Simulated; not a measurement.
# Co2Cl4, PBEsol: a self-consistent calculation at fixed positions

Program: an electronic-structure code (development build), plane waves with its own PAW datasets. The cell is a known structure type with other elements put in, at an estimated volume. It was generated, and needn't be a real material.

## Input

Lengths are in Å, energies in eV and positions fractional. Keys for the starting density, mixing and convergence are left out.

```yaml
crystal:
  lattice:
    - [1.75410165, 3.03819784, 0.0]
    - [5.26230695, -3.03819784, 0.0]
    - [0.0, 0.0, 5.78789659]
  atoms:
    - { symbol: Co, position: [0.0, 0.0, 0.0], spin: 3, spin_axis: [-0.09767, -0.83017, 0.54888] }
    - { symbol: Co, position: [0.5, 0.5, 0.0], spin: 3, spin_axis: [0.11168, 0.3793, 0.91851] }
    - { symbol: Cl, position: [0.0, 0.33333, 0.25] }
    - { symbol: Cl, position: [0.5, 0.83333, 0.25] }
    - { symbol: Cl, position: [0.0, 0.66667, 0.75] }
    - { symbol: Cl, position: [0.5, 0.16667, 0.75] }
kpoints:
  mp_grid: { grid: [5, 3, 3], shift: [0.0, 0.5, 0.0] }
magnetization:
  noncollinear: true
  spin_orbit: false
scf:
  occupations: { method: fermi_dirac }
hamiltonian:
  pseudopotentials: { kind: paw }
  xc: pbesol
basis:
  ecutwfc: 420
```

## Result

- Free energy: -14432.0685 eV per cell, -2405.3447 eV per atom (its zero depends on the PAW datasets)
- Energy extrapolated to zero smearing: -14431.9375 eV per cell
- Valence electrons: 62
- k-points at the start of the run: 15
- Spin: spinor wavefunctions
- Total spin moment of the cell: about (0.1, -1.8, 5.7) μB

Electrons near each atom are the smooth valence density's integral over a sphere (radii in Å: Co 1.39, Cl 1.28). The spheres may overlap, only waves up to 11 Å⁻¹ are summed, and the values aren't ionic charges. The spin moments are the program's own, under a smooth weight round each atom that overlaps its neighbours', so an atom can show some of a neighbour's spin and they needn't add up to the total.

| Atom | Electrons | Spin moment (x, y, z), μB |
|---|---|---|
| Co 1 | 16.09 | 0.02, -0.71, 2.31 |
| Co 2 | 16.09 | 0.02, -0.71, 2.31 |
| Cl 3 | 6.19 | 0.00, -0.06, 0.19 |
| Cl 4 | 6.19 | 0.00, -0.06, 0.19 |
| Cl 5 | 6.19 | 0.00, -0.06, 0.19 |
| Cl 6 | 6.19 | 0.00, -0.06, 0.19 |

Long-wave Fourier components of the smooth valence density, as its integral over the cell times exp(-iG·r), in electrons:

| h k l | d, Å | Re | Im |
|---|---|---|---|
| 0 0 1 | 5.788 | 30.7 | 0.00 |
| 1 -1 0 | 3.038 | 18.0 | 0.00 |
| 1 1 0 | 3.038 | 18.0 | 0.00 |
| 0 2 0 | 3.038 | 18.0 | 0.00 |
| 0 0 2 | 2.894 | 11.3 | 0.00 |
| 1 -1 1 | 2.690 | 33.5 | 0.00 |
| 1 -1 -1 | 2.690 | 13.3 | 0.00 |
| 1 1 1 | 2.690 | 13.3 | 0.00 |
| 1 1 -1 | 2.690 | 33.5 | 0.00 |
| 0 2 1 | 2.690 | 33.5 | 0.00 |
| 0 2 -1 | 2.690 | 13.3 | 0.00 |
| 1 -1 2 | 2.095 | 23.2 | 0.00 |
| 1 -1 -2 | 2.095 | 23.0 | 0.00 |
| 1 1 2 | 2.095 | 23.0 | 0.00 |

This state isn't known to be the ground state.
